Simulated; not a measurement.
# NdMn2Si2, PBE +U: a self-consistent calculation at fixed positions

Program: an electronic-structure code (development build), plane waves with its own PAW datasets. The cell matches entry 1008546 of the Crystallography Open Database, at 0.977 times its volume per atom.

## Input

Lengths are in Å, energies in eV and positions fractional. Keys for the starting density, mixing and convergence are left out.

```yaml
crystal:
  lattice:
    - [-1.98331609, 1.98331609, 5.21376992]
    - [1.98331609, -1.98331609, 5.21376992]
    - [1.98331609, 1.98331609, -5.21376992]
  atoms:
    - { symbol: Nd, position: [0.0, 0.0, 0.0], spin: 3.0 }
    - { symbol: Mn, position: [0.75, 0.25, 0.5], spin: -4.5 }
    - { symbol: Mn, position: [0.25, 0.75, 0.5], spin: 4.5 }
    - { symbol: Si, position: [0.3806, 0.3806, 0.0] }
    - { symbol: Si, position: [0.6194, 0.6194, 0.0] }
kpoints:
  mp_grid: { grid: [5, 5, 6], shift: [0.0, 0.0, 0.0] }
magnetization:
  spin_polarized: true
scf:
  occupations: { method: fermi_dirac }
hamiltonian:
  pseudopotentials: { kind: paw }
  xc: pbe
  hubbard:
    projectors: all-electron-ortho-atomic
    sites:
      - { species: Mn, l: d, u_eff: 3.67 }
      - { species: Nd, l: f, u_eff: 2.76 }
basis:
  ecutwfc: 420
```

## Result

- Free energy: -16397.7882 eV per cell, -3279.5576 eV per atom (its zero depends on the PAW datasets)
- Energy extrapolated to zero smearing: -16397.7419 eV per cell
- Valence electrons: 52
- k-points at the start of the run: 76 (the crystal's symmetry wasn't imposed)
- Spin: collinear
- Total spin moment of the cell: about 3.2 μB

Electrons near each atom are the smooth valence density's integral over a sphere (radii in Å: Nd 1.40, Mn 1.40, Si 1.40). The spheres may overlap, only waves up to 11 Å⁻¹ are summed, and the values aren't ionic charges. The spin moments are the program's own, from other spheres that don't overlap.

| Atom | Electrons | Spin moment, μB |
|---|---|---|
| Nd 1 | 11.60 | 3.08 |
| Mn 2 | 14.64 | -3.63 |
| Mn 3 | 14.63 | 3.64 |
| Si 4 | 3.80 | -0.01 |
| Si 5 | 3.80 | -0.01 |

Long-wave Fourier components of the smooth valence density, as its integral over the cell times exp(-iG·r), in electrons:

| h k l | d, Å | Re | Im |
|---|---|---|---|
| 1 1 -1 | 5.214 | -15.2 | 0.00 |
| 0 1 0 | 3.708 | 5.62 | 0.00 |
| 0 1 -1 | 3.708 | 5.61 | 0.00 |
| 1 0 0 | 3.708 | 5.61 | 0.00 |
| 1 0 -1 | 3.708 | 5.61 | 0.00 |
| 0 0 1 | 2.805 | -12.1 | 0.00 |
| 1 -1 0 | 2.805 | -12.2 | 0.00 |
| 1 2 -2 | 2.614 | 6.30 | 0.00 |
| 1 2 -1 | 2.614 | 6.29 | 0.00 |
| 2 1 -2 | 2.614 | 6.29 | -0.01 |
| 2 1 -1 | 2.614 | 6.30 | 0.00 |
| 2 2 -2 | 2.607 | 22.7 | -0.01 |
| 0 2 -1 | 2.470 | 23.0 | 0.00 |
| 1 1 0 | 2.470 | 23.0 | 0.00 |

This state isn't known to be the ground state. An open f shell has many self-consistent states, and a run often ends in a higher one.
